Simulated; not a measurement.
# Se2LaCs, a composed functional: a self-consistent calculation at fixed positions

Program: an electronic-structure code (development build), plane waves with its own PAW datasets. The cell is a known structure type with other elements put in, then strained and with its atoms displaced. It was generated, and needn't be a real material.

## Input

Lengths are in Å, energies in eV and positions fractional. Keys for the starting density, mixing and convergence are left out.

```yaml
crystal:
  lattice:
    - [2.167254, 3.751233, 0.009099]
    - [-2.169178, 3.752344, 0.001025]
    - [0.015376, -2.490525, 7.881133]
  atoms:
    - { symbol: Se, position: [0.286008, 0.151716, 0.689426] }
    - { symbol: Se, position: [0.813282, 0.736473, 0.312684] }
    - { symbol: La, position: [0.463409, 0.453717, 0.515099] }
    - { symbol: Cs, position: [0.085916, 0.027011, 0.021757] }
kpoints:
  mp_grid: { grid: [5, 5, 3], shift: [0.0, 0.5, 0.5] }
magnetization:
  spin_polarized: false
scf:
  occupations: { method: fermi_dirac }
  lower_state_search: "off"
hamiltonian:
  pseudopotentials: { kind: paw }
  xc:
    exchange: { pbe: { weight: 1.0, kappa: 0.976, mu: 0.2298 } }
    correlation: pbe
basis:
  ecutwfc: 420
```

## Result

- Free energy: -22907.5718 eV per cell, -5726.8929 eV per atom (its zero depends on the PAW datasets)
- Energy extrapolated to zero smearing: -22907.5718 eV per cell
- Valence electrons: 52
- k-points at the start of the run: 38
- Spin: not polarised

Electrons near each atom are the smooth valence density's integral over a sphere (radii in Å: Se 1.40, La 1.40, Cs 1.40). The spheres may overlap, only waves up to 11 Å⁻¹ are summed, and the values aren't ionic charges.

| Atom | Electrons |
|---|---|
| Se 1 | 15.25 |
| Se 2 | 15.19 |
| La 3 | 8.36 |
| Cs 4 | 6.74 |

Long-wave Fourier components of the smooth valence density, as its integral over the cell times exp(-iG·r), in electrons:

| h k l | d, Å | Re | Im |
|---|---|---|---|
| 0 0 1 | 7.884 | -13.2 | -0.09 |
| 0 0 2 | 3.942 | -8.09 | -2.10 |
| 1 0 0 | 3.710 | 0.42 | -4.13 |
| 0 1 0 | 3.708 | 5.18 | -0.01 |
| 1 1 -1 | 3.704 | 0.08 | -5.44 |
| 0 1 -1 | 3.581 | -13.7 | -6.65 |
| 1 1 0 | 3.579 | -15.2 | -0.91 |
| 1 0 -1 | 3.573 | -13.5 | 7.10 |
| 1 0 1 | 3.176 | 26.3 | -7.87 |
| 0 1 1 | 3.167 | 24.5 | 5.97 |
| 1 1 -2 | 3.164 | 27.1 | 2.51 |
| 0 1 -2 | 2.944 | 9.25 | 2.24 |
| 1 1 1 | 2.943 | 12.9 | -3.33 |
| 1 0 -2 | 2.934 | 12.3 | -6.44 |

This state isn't known to be the ground state.
